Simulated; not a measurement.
# Li4O4Ca4, a composed functional: a self-consistent calculation at fixed positions

Program: an electronic-structure code (development build), plane waves with its own PAW datasets. The cell is a known structure type with other elements put in, at an estimated volume. It was generated, and needn't be a real material.

## Input

Lengths are in Å, energies in eV and positions fractional. Keys for the starting density, mixing and convergence are left out.

```yaml
crystal:
  lattice:
    - [5.863119, 0.0, 0.0]
    - [0.0, 3.140447, 0.0]
    - [0.0, 0.0, 7.934136]
  atoms:
    - { symbol: Li, position: [0.1043, 0.25, 0.4978] }
    - { symbol: Li, position: [0.3957, 0.75, 0.9978] }
    - { symbol: Li, position: [0.6043, 0.25, 0.0022] }
    - { symbol: Li, position: [0.8957, 0.75, 0.5022] }
    - { symbol: O, position: [0.3121, 0.25, 0.9522] }
    - { symbol: O, position: [0.1879, 0.75, 0.4522] }
    - { symbol: O, position: [0.8121, 0.25, 0.5478] }
    - { symbol: O, position: [0.6879, 0.75, 0.0478] }
    - { symbol: Ca, position: [0.9962, 0.25, 0.1797] }
    - { symbol: Ca, position: [0.5038, 0.75, 0.6797] }
    - { symbol: Ca, position: [0.4962, 0.25, 0.3203] }
    - { symbol: Ca, position: [0.0038, 0.75, 0.8203] }
kpoints:
  mp_grid: { grid: [3, 6, 3], shift: [0.5, 0.0, 0.0] }
magnetization:
  spin_polarized: false
scf:
  occupations: { method: gaussian, width: 0.0121 }
  lower_state_search: "off"
hamiltonian:
  pseudopotentials: { kind: paw }
  xc: { exchange: r2scan, correlation: pbesol }
basis:
  ecutwfc: 500
```

## Result

- Free energy: -10406.6246 eV per cell, -867.2187 eV per atom (its zero depends on the PAW datasets)
- Energy extrapolated to zero smearing: -10406.6241 eV per cell
- Valence electrons: 76
- k-points at the start of the run: 16
- Spin: not polarised

Electrons near each atom are the smooth valence density's integral over a sphere (radii in Å: Li 1.40, O 0.95, Ca 1.40). The spheres may overlap, only waves up to 11 Å⁻¹ are summed, and the values aren't ionic charges.

| Atom | Electrons |
|---|---|
| Li 1 | 5.70 |
| Li 2 | 5.70 |
| Li 3 | 5.70 |
| Li 4 | 5.70 |
| O 5 | 5.76 |
| O 6 | 5.76 |
| O 7 | 5.76 |
| O 8 | 5.76 |
| Ca 9 | 8.60 |
| Ca 10 | 8.60 |
| Ca 11 | 8.60 |
| Ca 12 | 8.60 |

Long-wave Fourier components of the smooth valence density, as its integral over the cell times exp(-iG·r), in electrons:

| h k l | d, Å | Re | Im |
|---|---|---|---|
| 1 0 1 | 4.715 | -2.65 | 0.00 |
| 1 0 -1 | 4.715 | -2.65 | 0.00 |
| 0 0 2 | 3.967 | 8.69 | 0.00 |
| 1 0 2 | 3.286 | 10.5 | 0.00 |
| 1 0 -2 | 3.286 | -10.5 | 0.00 |
| 2 0 0 | 2.932 | 10.9 | 0.00 |
| 0 1 1 | 2.920 | -14.2 | 0.00 |
| 0 1 -1 | 2.920 | 14.2 | 0.00 |
| 2 0 1 | 2.750 | -2.74 | 0.00 |
| 2 0 -1 | 2.750 | 2.74 | 0.00 |
| 1 1 1 | 2.614 | -10.0 | 0.00 |
| 1 1 -1 | 2.614 | -10.0 | 0.00 |
| 1 -1 1 | 2.614 | 10.0 | 0.00 |
| 1 -1 -1 | 2.614 | 10.0 | 0.00 |

This state isn't known to be the ground state.
